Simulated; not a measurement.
# Cs2Li4H6, PBE: a self-consistent calculation at fixed positions

Program: an electronic-structure code (development build), plane waves with its own PAW datasets. The cell is a known structure type with other elements put in, then strained and with its atoms displaced. It was generated, and needn't be a real material.

## Input

Lengths are in Å, energies in eV and positions fractional. Keys for the starting density, mixing and convergence are left out.

```yaml
crystal:
  lattice:
    - [-0.002948, 4.520477, 0.054917]
    - [4.534373, -0.002948, -0.049809]
    - [2.35363, 2.161832, -8.131457]
  atoms:
    - { symbol: Cs, position: [0.866109, 0.098981, 0.761967] }
    - { symbol: Cs, position: [0.120409, 0.86339, 0.248784] }
    - { symbol: Li, position: [0.683503, 0.438, 0.087717] }
    - { symbol: Li, position: [0.453897, 0.712429, 0.581294] }
    - { symbol: Li, position: [0.299398, 0.532484, 0.91623] }
    - { symbol: Li, position: [0.529107, 0.269131, 0.416269] }
    - { symbol: H, position: [0.632666, 0.379689, 0.247848] }
    - { symbol: H, position: [0.395493, 0.638249, 0.756977] }
    - { symbol: H, position: [0.484343, 0.512991, 0.010694] }
    - { symbol: H, position: [0.488118, 0.017148, 0.503519] }
    - { symbol: H, position: [0.99054, 0.51104, 0.996189] }
    - { symbol: H, position: [0.493158, 0.510253, 0.497085] }
kpoints:
  mp_grid: { grid: [4, 4, 3], shift: [0.5, 0.5, 0.5] }
magnetization:
  spin_polarized: false
scf:
  occupations: { method: fermi_dirac }
  lower_state_search: "off"
hamiltonian:
  pseudopotentials: { kind: paw }
  xc: pbe
basis:
  ecutwfc: 420
```

## Result

- Free energy: -12251.5859 eV per cell, -1020.9655 eV per atom (its zero depends on the PAW datasets)
- Energy extrapolated to zero smearing: -12251.5859 eV per cell
- Valence electrons: 36
- k-points at the start of the run: 24
- Spin: not polarised

Electrons near each atom are the smooth valence density's integral over a sphere (radii in Å: Cs 1.40, Li 1.40, H 0.66). The spheres may overlap, only waves up to 11 Å⁻¹ are summed, and the values aren't ionic charges.

| Atom | Electrons |
|---|---|
| Cs 1 | 6.69 |
| Cs 2 | 6.69 |
| Li 3 | 4.24 |
| Li 4 | 4.08 |
| Li 5 | 4.21 |
| Li 6 | 4.20 |
| H 7 | 0.77 |
| H 8 | 0.76 |
| H 9 | 0.80 |
| H 10 | 0.80 |
| H 11 | 0.74 |
| H 12 | 0.75 |

Long-wave Fourier components of the smooth valence density, as its integral over the cell times exp(-iG·r), in electrons:

| h k l | d, Å | Re | Im |
|---|---|---|---|
| 0 0 1 | 8.131 | 0.62 | -0.15 |
| 0 1 1 | 4.392 | -2.38 | 0.58 |
| 1 0 0 | 4.382 | -2.55 | -0.05 |
| 0 1 0 | 4.343 | -1.23 | 0.67 |
| 1 0 1 | 4.328 | 1.66 | 0.27 |
| 0 0 2 | 4.065 | -3.33 | 0.59 |
| 0 1 2 | 3.515 | -6.05 | -0.20 |
| 1 0 -1 | 3.513 | 6.44 | 0.48 |
| 0 1 -1 | 3.441 | -5.75 | -0.84 |
| 1 0 2 | 3.431 | -6.58 | -0.12 |
| 1 -1 0 | 3.202 | 0.28 | -0.02 |
| 1 1 1 | 3.199 | 0.98 | -0.04 |
| 1 -1 -1 | 3.013 | 12.0 | -0.13 |
| 1 1 0 | 2.979 | 11.3 | 1.18 |

This state isn't known to be the ground state.
